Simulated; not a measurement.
# Ge2Cd2Br2S4, r2SCAN: a self-consistent calculation at fixed positions

Program: an electronic-structure code (development build), plane waves with its own PAW datasets. The cell is a known structure type with other elements put in, then strained and with its atoms displaced. It was generated, and needn't be a real material.

## Input

Lengths are in Å, energies in eV and positions fractional. Keys for the starting density, mixing and convergence are left out.

```yaml
crystal:
  lattice:
    - [-0.00598, 3.799932, 0.005201]
    - [6.214815, -1.909807, -0.022479]
    - [0.209391, -0.013065, -9.243582]
  atoms:
    - { symbol: Ge, position: [0.275556, 0.565498, 0.321878] }
    - { symbol: Ge, position: [0.71986, 0.428974, 0.685602] }
    - { symbol: Cd, position: [0.004772, 0.998097, 0.998672] }
    - { symbol: Cd, position: [0.012714, 0.000832, 0.50153] }
    - { symbol: Br, position: [0.35665, 0.722577, 0.929788] }
    - { symbol: Br, position: [0.656626, 0.278894, 0.073884] }
    - { symbol: S, position: [0.358132, 0.700467, 0.545082] }
    - { symbol: S, position: [0.647399, 0.285136, 0.449909] }
    - { symbol: S, position: [0.91258, 0.828723, 0.248345] }
    - { symbol: S, position: [0.090543, 0.167363, 0.739274] }
kpoints:
  mp_grid: { grid: [5, 3, 2], shift: [0.0, 0.0, 0.0] }
magnetization:
  spin_polarized: false
scf:
  occupations: { method: cold, width: 0.0454 }
  lower_state_search: "off"
hamiltonian:
  pseudopotentials: { kind: paw }
  xc: r2scan
basis:
  ecutwfc: 500
```

## Result

- Free energy: -34354.9395 eV per cell, -3435.4939 eV per atom (its zero depends on the PAW datasets)
- Energy extrapolated to zero smearing: -34354.9393 eV per cell
- Valence electrons: 106
- k-points at the start of the run: 16
- Spin: not polarised

Electrons near each atom are the smooth valence density's integral over a sphere (radii in Å: Ge 1.40, Cd 1.40, Br 1.40, S 1.32). The spheres may overlap, only waves up to 11 Å⁻¹ are summed, and the values aren't ionic charges.

| Atom | Electrons |
|---|---|
| Ge 1 | 12.69 |
| Ge 2 | 12.63 |
| Cd 3 | 18.80 |
| Cd 4 | 18.80 |
| Br 5 | 6.14 |
| Br 6 | 6.12 |
| S 7 | 5.37 |
| S 8 | 5.33 |
| S 9 | 5.29 |
| S 10 | 5.34 |

Long-wave Fourier components of the smooth valence density, as its integral over the cell times exp(-iG·r), in electrons:

| h k l | d, Å | Re | Im |
|---|---|---|---|
| 0 0 1 | 9.243 | -10.3 | 0.29 |
| 0 1 0 | 6.210 | 13.3 | -0.32 |
| 0 1 1 | 5.217 | 19.3 | 0.97 |
| 0 1 -1 | 5.094 | -0.35 | 0.37 |
| 0 0 2 | 4.621 | 22.6 | 0.09 |
| 0 1 2 | 3.754 | 27.9 | -0.06 |
| 0 1 -2 | 3.662 | 46.2 | 1.57 |
| 1 -1 0 | 3.637 | 21.2 | -1.41 |
| 1 0 0 | 3.631 | 23.3 | -1.49 |
| 1 -1 -1 | 3.396 | -10.0 | -0.65 |
| 1 0 1 | 3.385 | -9.63 | 1.30 |
| 1 0 -1 | 3.373 | 12.2 | 1.48 |
| 1 -1 1 | 3.373 | 12.4 | 0.36 |
| 0 2 0 | 3.105 | 26.7 | 0.16 |

This state isn't known to be the ground state.
